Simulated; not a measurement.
# GaAu2Si2, a composed functional with spin-orbit coupling: a self-consistent calculation at fixed positions

Program: an electronic-structure code (development build), plane waves with its own PAW datasets. The cell is a known structure type with other elements put in, then strained and with its atoms displaced. It was generated, and needn't be a real material.

## Input

Lengths are in Å, energies in eV and positions fractional. Keys for the starting density, mixing and convergence are left out.

```yaml
crystal:
  lattice:
    - [-0.001871, 4.298587, -0.022275]
    - [4.129184, -0.001871, 0.01309]
    - [2.048476, 2.17419, -4.933912]
  atoms:
    - { symbol: Ga, position: [0.961736, 0.055186, 0.974635] }
    - { symbol: Au, position: [0.743653, 0.219153, 0.515112] }
    - { symbol: Au, position: [0.231249, 0.752781, 0.530367] }
    - { symbol: Si, position: [0.355196, 0.336937, 0.293302] }
    - { symbol: Si, position: [0.621142, 0.684112, 0.724996] }
kpoints:
  mp_grid: { grid: [3, 3, 2], shift: [0, 0, 0] }
magnetization:
  noncollinear: true
  spin_orbit: true
scf:
  occupations: { method: fermi_dirac, width: 0.0125 }
hamiltonian:
  pseudopotentials: { kind: paw_fr }
  xc: { exchange: pbe, correlation: pbe, exx: { coeff: 0.365 } }
basis:
  ecutwfc: 420
```

## Result

The hybrid ran on the mesh above. Its free energy and density were then corrected to a 5×5×4 mesh, by adding the change that a PBE run showed between the two meshes.

- Free energy: -31356.6222 eV per cell, -6271.3244 eV per atom (its zero depends on the PAW datasets)
- Valence electrons: 59
- k-points at the start of the run: 10
- Spin: spinor wavefunctions, with every site's spin moment under 0.01 μB

Electrons near each atom are the smooth valence density's integral over a sphere (radii in Å: Ga 1.40, Au 1.40, Si 1.40). The spheres may overlap, only waves up to 11 Å⁻¹ are summed, and the values aren't ionic charges.

| Atom | Electrons |
|---|---|
| Ga 1 | 11.67 |
| Au 2 | 18.43 |
| Au 3 | 18.37 |
| Si 4 | 3.75 |
| Si 5 | 4.26 |

Long-wave Fourier components of the smooth valence density, as its integral over the cell times exp(-iG·r), in electrons:

| h k l | d, Å | Re | Im |
|---|---|---|---|
| 0 0 1 | 4.929 | -21.0 | 6.25 |
| 1 0 1 | 3.955 | 7.54 | 3.93 |
| 1 0 0 | 3.925 | 8.56 | 2.33 |
| 0 1 0 | 3.817 | 10.8 | -3.04 |
| 0 1 1 | 3.800 | 2.99 | -1.32 |
| 1 -1 0 | 2.979 | -13.6 | 5.50 |
| 1 1 1 | 2.977 | -12.1 | -0.21 |
| 1 0 2 | 2.624 | 7.16 | 4.61 |
| 1 0 -1 | 2.598 | 7.68 | 0.45 |
| 0 1 -1 | 2.579 | 7.14 | -4.29 |
| 0 1 2 | 2.563 | 13.1 | -1.21 |
| 1 -1 1 | 2.563 | 25.1 | 2.47 |
| 1 1 2 | 2.551 | 27.4 | -0.57 |
| 1 1 0 | 2.545 | 27.2 | 2.45 |

This state isn't known to be the ground state.
